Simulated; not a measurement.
# SiCs2F6, a composed functional: a self-consistent calculation at fixed positions

Program: an electronic-structure code (development build), plane waves with its own PAW datasets. The cell is a known structure type with other elements put in, then strained and with its atoms displaced. It was generated, and needn't be a real material.

## Input

Lengths are in Å, energies in eV and positions fractional. Keys for the starting density, mixing and convergence are left out.

```yaml
crystal:
  lattice:
    - [0.01873, 4.544389, 4.433982]
    - [4.459992, 0.019841, 4.432871]
    - [4.451831, 4.535117, 0.028002]
  atoms:
    - { symbol: Si, position: [0.009195, 0.979585, 0.01333] }
    - { symbol: Cs, position: [0.260064, 0.242461, 0.253567] }
    - { symbol: Cs, position: [0.748694, 0.762771, 0.737603] }
    - { symbol: F, position: [0.773935, 0.197761, 0.204777] }
    - { symbol: F, position: [0.212152, 0.799828, 0.199749] }
    - { symbol: F, position: [0.196392, 0.801198, 0.792762] }
    - { symbol: F, position: [0.784878, 0.203416, 0.820896] }
    - { symbol: F, position: [0.176122, 0.205534, 0.821575] }
    - { symbol: F, position: [0.805321, 0.802274, 0.193466] }
kpoints:
  mp_grid: { grid: [2, 2, 2], shift: [0, 0, 0] }
magnetization:
  spin_polarized: false
scf:
  occupations: { method: fermi_dirac }
hamiltonian:
  pseudopotentials: { kind: paw }
  xc:
    exchange: pbe
    correlation: pbe
    exx: { coeff: 0.28, omega: 0.148 }
basis:
  ecutwfc: 420
```

## Result

The hybrid ran on the mesh above. Its free energy and density were then corrected to a 4×4×4 mesh, by adding the change that a PBE run showed between the two meshes.

- Free energy: -16849.3118 eV per cell, -1872.1458 eV per atom (its zero depends on the PAW datasets)
- Valence electrons: 64
- k-points at the start of the run: 8
- Spin: not polarised

Electrons near each atom are the smooth valence density's integral over a sphere (radii in Å: Si 1.40, Cs 1.40, F 0.96). The spheres may overlap, only waves up to 11 Å⁻¹ are summed, and the values aren't ionic charges.

| Atom | Electrons |
|---|---|
| Si 1 | 6.09 |
| Cs 2 | 6.70 |
| Cs 3 | 6.70 |
| F 4 | 6.77 |
| F 5 | 6.78 |
| F 6 | 6.78 |
| F 7 | 6.76 |
| F 8 | 6.79 |
| F 9 | 6.82 |

Long-wave Fourier components of the smooth valence density, as its integral over the cell times exp(-iG·r), in electrons:

| h k l | d, Å | Re | Im |
|---|---|---|---|
| 1 1 1 | 5.181 | 14.9 | 0.16 |
| 1 0 0 | 5.152 | 13.0 | 0.61 |
| 0 1 0 | 5.151 | 14.9 | 0.00 |
| 0 0 1 | 5.138 | 15.1 | -0.68 |
| 1 0 1 | 4.530 | 6.23 | 1.77 |
| 0 1 1 | 4.447 | 6.12 | -2.03 |
| 1 1 0 | 4.419 | 7.10 | 1.47 |
| 1 1 2 | 3.177 | 1.06 | -0.57 |
| 2 1 1 | 3.174 | 0.33 | 2.05 |
| 1 -1 0 | 3.170 | -0.54 | -0.33 |
| 0 1 -1 | 3.153 | 1.40 | -0.84 |
| 1 2 1 | 3.144 | 0.79 | -1.57 |
| 1 0 -1 | 3.125 | 1.02 | -1.15 |
| 2 1 2 | 2.729 | -1.11 | 1.70 |

This state isn't known to be the ground state.
